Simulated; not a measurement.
# Rb2As2F12, PBE: a self-consistent calculation at fixed positions

Program: an electronic-structure code (development build), plane waves with its own PAW datasets. The cell is a known structure type with other elements put in, then strained and with its atoms displaced. It was generated, and needn't be a real material.

## Input

Lengths are in Å, energies in eV and positions fractional. Keys for the starting density, mixing and convergence are left out.

```yaml
crystal:
  lattice:
    - [3.916755, 5.988051, 0.031454]
    - [3.875258, -5.960278, -0.027868]
    - [-0.002612, -0.028913, -5.695662]
  atoms:
    - { symbol: Rb, position: [0.265326, 0.758772, 0.547561] }
    - { symbol: Rb, position: [0.743856, 0.253376, 0.468514] }
    - { symbol: As, position: [0.496038, 0.009348, 0.995814] }
    - { symbol: As, position: [0.995769, 0.507232, 0.990783] }
    - { symbol: F, position: [0.449165, 0.559409, 0.878665] }
    - { symbol: F, position: [0.062088, 0.934053, 0.871179] }
    - { symbol: F, position: [0.571349, 0.417727, 0.152851] }
    - { symbol: F, position: [0.924417, 0.06891, 0.14172] }
    - { symbol: F, position: [0.692117, 0.934046, 0.762991] }
    - { symbol: F, position: [0.79374, 0.578596, 0.782523] }
    - { symbol: F, position: [0.942329, 0.684762, 0.259627] }
    - { symbol: F, position: [0.567179, 0.81387, 0.253729] }
    - { symbol: F, position: [0.316912, 0.080702, 0.257129] }
    - { symbol: F, position: [0.163721, 0.423691, 0.249565] }
    - { symbol: F, position: [0.083624, 0.325733, 0.764434] }
    - { symbol: F, position: [0.401069, 0.192263, 0.745758] }
kpoints:
  mp_grid: { grid: [3, 3, 3], shift: [0.5, 0.0, 0.5] }
magnetization:
  spin_polarized: false
scf:
  occupations: { method: fermi_dirac }
  lower_state_search: "off"
hamiltonian:
  pseudopotentials: { kind: paw }
  xc: pbe
basis:
  ecutwfc: 420
```

## Result

- Free energy: -25930.7831 eV per cell, -1620.6739 eV per atom (its zero depends on the PAW datasets)
- Energy extrapolated to zero smearing: -25930.3929 eV per cell
- Valence electrons: 132
- k-points at the start of the run: 14
- Spin: not polarised

Electrons near each atom are the smooth valence density's integral over a sphere (radii in Å: Rb 1.40, As 1.40, F 0.96). The spheres may overlap, only waves up to 11 Å⁻¹ are summed, and the values aren't ionic charges.

| Atom | Electrons |
|---|---|
| Rb 1 | 7.50 |
| Rb 2 | 7.50 |
| As 3 | 13.33 |
| As 4 | 13.49 |
| F 5 | 6.36 |
| F 6 | 6.38 |
| F 7 | 6.40 |
| F 8 | 6.37 |
| F 9 | 6.54 |
| F 10 | 6.54 |
| F 11 | 6.55 |
| F 12 | 6.53 |
| F 13 | 6.53 |
| F 14 | 6.54 |
| F 15 | 6.54 |
| F 16 | 6.51 |

Long-wave Fourier components of the smooth valence density, as its integral over the cell times exp(-iG·r), in electrons:

| h k l | d, Å | Re | Im |
|---|---|---|---|
| 1 0 0 | 6.548 | -0.57 | 0.07 |
| 0 1 0 | 6.506 | -0.17 | -1.53 |
| 1 -1 0 | 5.974 | -18.3 | -2.51 |
| 0 0 1 | 5.695 | 30.6 | 0.32 |
| 1 0 -1 | 4.311 | 2.32 | 2.10 |
| 0 1 1 | 4.295 | -0.35 | -0.15 |
| 1 0 1 | 4.284 | 0.48 | 1.23 |
| 0 1 -1 | 4.275 | -1.89 | 0.30 |
| 1 -1 -1 | 4.143 | -0.29 | -3.71 |
| 1 -1 1 | 4.102 | -1.04 | 1.29 |
| 1 1 0 | 3.896 | -25.0 | 0.17 |
| 2 -1 0 | 3.556 | -2.08 | 2.11 |
| 1 -2 0 | 3.536 | 0.76 | 1.87 |
| 2 0 0 | 3.274 | 23.8 | -0.50 |

This state isn't known to be the ground state.
